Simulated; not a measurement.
# F6CoSn, r2SCAN +U: a self-consistent calculation at fixed positions

Program: an electronic-structure code (development build), plane waves with its own PAW datasets. The cell is strained, with displaced atoms. It was generated, and needn't be a real material.

## Input

Lengths are in Å, energies in eV and positions fractional. Keys for the starting density, mixing and convergence are left out.

```yaml
crystal:
  lattice:
    - [5.07468, 0.021596, -0.003644]
    - [-2.518637, 4.382933, 0.002153]
    - [-0.015716, -2.92881, 4.556532]
  atoms:
    - { symbol: F, position: [0.411815, 0.191155, 0.198099] }
    - { symbol: F, position: [0.977563, 0.377623, 0.266708] }
    - { symbol: F, position: [0.809774, 0.739835, 0.222503] }
    - { symbol: F, position: [0.503154, 0.695236, 0.733481] }
    - { symbol: F, position: [0.933679, 0.569155, 0.759704] }
    - { symbol: F, position: [0.208669, 0.213226, 0.753418] }
    - { symbol: Co, position: [0.471843, 0.966541, 0.482714] }
    - { symbol: Sn, position: [0.998483, 0.015156, 0.020953] }
kpoints:
  mp_grid: { grid: [4, 5, 4], shift: [0.0, 0.5, 0.5] }
magnetization:
  spin_polarized: true
scf:
  occupations: { method: fermi_dirac }
hamiltonian:
  pseudopotentials: { kind: paw }
  xc: r2scan
  hubbard:
    projectors: all-electron-ortho-atomic
    sites: [{ species: Co, l: d, u_eff: 5.71 }]
basis:
  ecutwfc: 500
```

## Result

- Free energy: -16026.7001 eV per cell, -2003.3375 eV per atom (its zero depends on the PAW datasets)
- Energy extrapolated to zero smearing: -16026.7001 eV per cell
- Valence electrons: 73
- k-points at the start of the run: 40
- Spin: collinear
- Total spin moment of the cell: about 3.0 μB

Electrons near each atom are the smooth valence density's integral over a sphere (radii in Å: F 0.96, Co 1.39, Sn 1.40). The spheres may overlap, only waves up to 11 Å⁻¹ are summed, and the values aren't ionic charges. The spin moments are the program's own, from other spheres that don't overlap.

| Atom | Electrons | Spin moment, μB |
|---|---|---|
| F 1 | 6.80 | 0.01 |
| F 2 | 6.85 | 0.01 |
| F 3 | 6.72 | 0.00 |
| F 4 | 6.68 | 0.01 |
| F 5 | 6.80 | 0.01 |
| F 6 | 6.70 | 0.01 |
| Co 7 | 15.26 | 2.82 |
| Sn 8 | 13.39 | 0.00 |

Eigenvalues of the Hubbard occupation matrices (spin up; spin down):

- Co 7 3d: 1.00 1.00 1.00 1.00 1.00; 0.01 0.03 0.04 1.00 1.00

Long-wave Fourier components of the smooth valence density, as the integral over the cell of the density times exp(-iG·r), in electrons:

| h k l | d, Å | Re | Im |
|---|---|---|---|
| 0 0 1 | 4.557 | -1.55 | -2.36 |
| 1 0 0 | 4.196 | 0.47 | -2.31 |
| 0 1 -1 | 4.183 | 3.24 | 1.66 |
| 1 -1 0 | 4.171 | 2.20 | -2.37 |
| 1 0 -1 | 3.708 | 14.9 | 4.31 |
| 0 1 0 | 3.696 | 13.6 | 0.54 |
| 1 -1 1 | 3.685 | 18.0 | -0.28 |
| 1 0 1 | 2.700 | 23.4 | 0.36 |
| 0 1 -2 | 2.697 | 26.0 | 3.73 |
| 1 -1 -1 | 2.696 | 24.9 | -5.20 |
| 1 1 -1 | 2.546 | 8.07 | 1.83 |
| 2 -1 0 | 2.537 | 12.0 | -2.21 |
| 1 -2 1 | 2.527 | 2.39 | 2.22 |
| 1 0 -2 | 2.325 | -8.33 | -2.32 |

This state isn't known to be the ground state.
